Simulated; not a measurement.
# Ca2Mn2O8, r2SCAN: a self-consistent calculation at fixed positions

Program: an electronic-structure code (development build), plane waves with its own PAW datasets. The cell is a known structure type with other elements put in, at an estimated volume. It was generated, and needn't be a real material.

## Input

Lengths are in Å, energies in eV and positions fractional. Keys for the starting density, mixing and convergence are left out.

```yaml
crystal:
  lattice:
    - [0.0, 5.20028556, 0.0]
    - [5.20028556, 0.0, 0.0]
    - [2.60014328, 2.60014328, -5.68874626]
  atoms:
    - { symbol: Ca, position: [0.875, 0.625, 0.75] }
    - { symbol: Ca, position: [0.125, 0.375, 0.25] }
    - { symbol: Mn, position: [0.375, 0.125, 0.75] }
    - { symbol: Mn, position: [0.625, 0.875, 0.25] }
    - { symbol: O, position: [0.70276, 0.35746, 0.5812] }
    - { symbol: O, position: [0.85746, 0.71604, 0.0812] }
    - { symbol: O, position: [0.21604, 0.06134, 0.5812] }
    - { symbol: O, position: [0.56134, 0.20276, 0.0812] }
    - { symbol: O, position: [0.29724, 0.64254, 0.4188] }
    - { symbol: O, position: [0.14254, 0.28396, 0.9188] }
    - { symbol: O, position: [0.78396, 0.93866, 0.4188] }
    - { symbol: O, position: [0.43866, 0.79724, 0.9188] }
kpoints:
  mp_grid: { grid: [4, 4, 3], shift: [0.0, 0.0, 0.0] }
magnetization:
  spin_polarized: false
scf:
  occupations: { method: tetrahedron }
  lower_state_search: "off"
hamiltonian:
  pseudopotentials: { kind: paw }
  xc: r2scan
basis:
  ecutwfc: 500
```

## Result

- Free energy: -16001.9984 eV per cell, -1333.4999 eV per atom (its zero depends on the PAW datasets)
- Valence electrons: 98
- k-points at the start of the run: 26
- Spin: not polarised

Electrons near each atom are the smooth valence density's integral over a sphere (radii in Å: Ca 1.40, Mn 1.40, O 0.95). The spheres may overlap, only waves up to 11 Å⁻¹ are summed, and the values aren't ionic charges.

| Atom | Electrons |
|---|---|
| Ca 1 | 8.45 |
| Ca 2 | 8.45 |
| Mn 3 | 16.18 |
| Mn 4 | 16.18 |
| O 5 | 5.60 |
| O 6 | 5.60 |
| O 7 | 5.60 |
| O 8 | 5.60 |
| O 9 | 5.60 |
| O 10 | 5.60 |
| O 11 | 5.60 |
| O 12 | 5.60 |

Long-wave Fourier components of the smooth valence density, as its integral over the cell times exp(-iG·r), in electrons:

| h k l | d, Å | Re | Im |
|---|---|---|---|
| 0 1 0 | 4.730 | 11.1 | 0.00 |
| 0 1 1 | 4.730 | 11.1 | 0.00 |
| 1 0 0 | 4.730 | -11.1 | 0.00 |
| 1 0 1 | 4.730 | 11.1 | 0.00 |
| 1 1 0 | 3.088 | -32.4 | 0.00 |
| 1 1 2 | 3.088 | 32.4 | 0.00 |
| 1 -1 1 | 3.088 | 32.4 | 0.00 |
| 1 -1 -1 | 3.088 | -32.4 | 0.00 |
| 0 1 2 | 3.064 | -13.3 | 0.00 |
| 0 1 -1 | 3.064 | -13.3 | 0.00 |
| 1 0 2 | 3.064 | 13.3 | 0.00 |
| 1 0 -1 | 3.064 | -13.3 | 0.00 |
| 0 0 2 | 2.844 | -12.4 | 0.00 |
| 0 2 1 | 2.600 | 7.91 | 0.00 |

This state isn't known to be the ground state.
